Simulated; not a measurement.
# Ge2H2Sr, r2SCAN: a self-consistent calculation at fixed positions

Program: an electronic-structure code (development build), plane waves with its own PAW datasets. The cell is a known structure type with other elements put in, at an estimated volume. It was generated, and needn't be a real material.

## Input

Lengths are in Å, energies in eV and positions fractional. Keys for the starting density, mixing and convergence are left out.

```yaml
crystal:
  lattice:
    - [2.202524, 3.814881, 0.0]
    - [-2.202524, 3.814881, 0.0]
    - [0.0, 0.0, 4.711673]
  atoms:
    - { symbol: Ge, position: [0.3333, 0.3334, 0.4656] }
    - { symbol: Ge, position: [0.6667, 0.6666, 0.5344] }
    - { symbol: H, position: [0.3333, 0.3334, 0.1067] }
    - { symbol: H, position: [0.6667, 0.6666, 0.8933] }
    - { symbol: Sr, position: [0.0, 0.0, 0.0] }
kpoints:
  mp_grid: { grid: [5, 5, 4], shift: [0.0, 0.0, 0.5] }
magnetization:
  spin_polarized: false
scf:
  occupations: { method: fermi_dirac }
  lower_state_search: "off"
hamiltonian:
  pseudopotentials: { kind: paw }
  xc: r2scan
basis:
  ecutwfc: 500
```

## Result

- Free energy: -12193.5860 eV per cell, -2438.7172 eV per atom (its zero depends on the PAW datasets)
- Energy extrapolated to zero smearing: -12193.5597 eV per cell
- Valence electrons: 40
- k-points at the start of the run: 30
- Spin: not polarised

Electrons near each atom are the smooth valence density's integral over a sphere (radii in Å: Ge 1.40, H 0.66, Sr 1.40). The spheres may overlap, only waves up to 11 Å⁻¹ are summed, and the values aren't ionic charges.

| Atom | Electrons |
|---|---|
| Ge 1 | 13.12 |
| Ge 2 | 13.12 |
| H 3 | 0.67 |
| H 4 | 0.67 |
| Sr 5 | 8.07 |

Long-wave Fourier components of the smooth valence density, as its integral over the cell times exp(-iG·r), in electrons:

| h k l | d, Å | Re | Im |
|---|---|---|---|
| 0 0 1 | 4.712 | -14.8 | 0.00 |
| 0 1 0 | 3.815 | -5.88 | 0.00 |
| 1 0 0 | 3.815 | -5.86 | 0.00 |
| 1 1 0 | 3.815 | -5.86 | 0.00 |
| 0 1 1 | 2.965 | 9.15 | 0.00 |
| 0 1 -1 | 2.965 | 17.6 | 0.00 |
| 1 0 1 | 2.965 | 9.14 | 0.00 |
| 1 0 -1 | 2.965 | 17.6 | 0.00 |
| 1 1 1 | 2.965 | 17.6 | 0.00 |
| 1 1 -1 | 2.965 | 9.14 | 0.00 |
| 0 0 2 | 2.356 | 18.6 | 0.00 |
| 1 2 0 | 2.203 | 19.6 | 0.00 |
| 1 -1 0 | 2.203 | 19.6 | 0.00 |
| 2 1 0 | 2.203 | 19.6 | 0.00 |

This state isn't known to be the ground state.
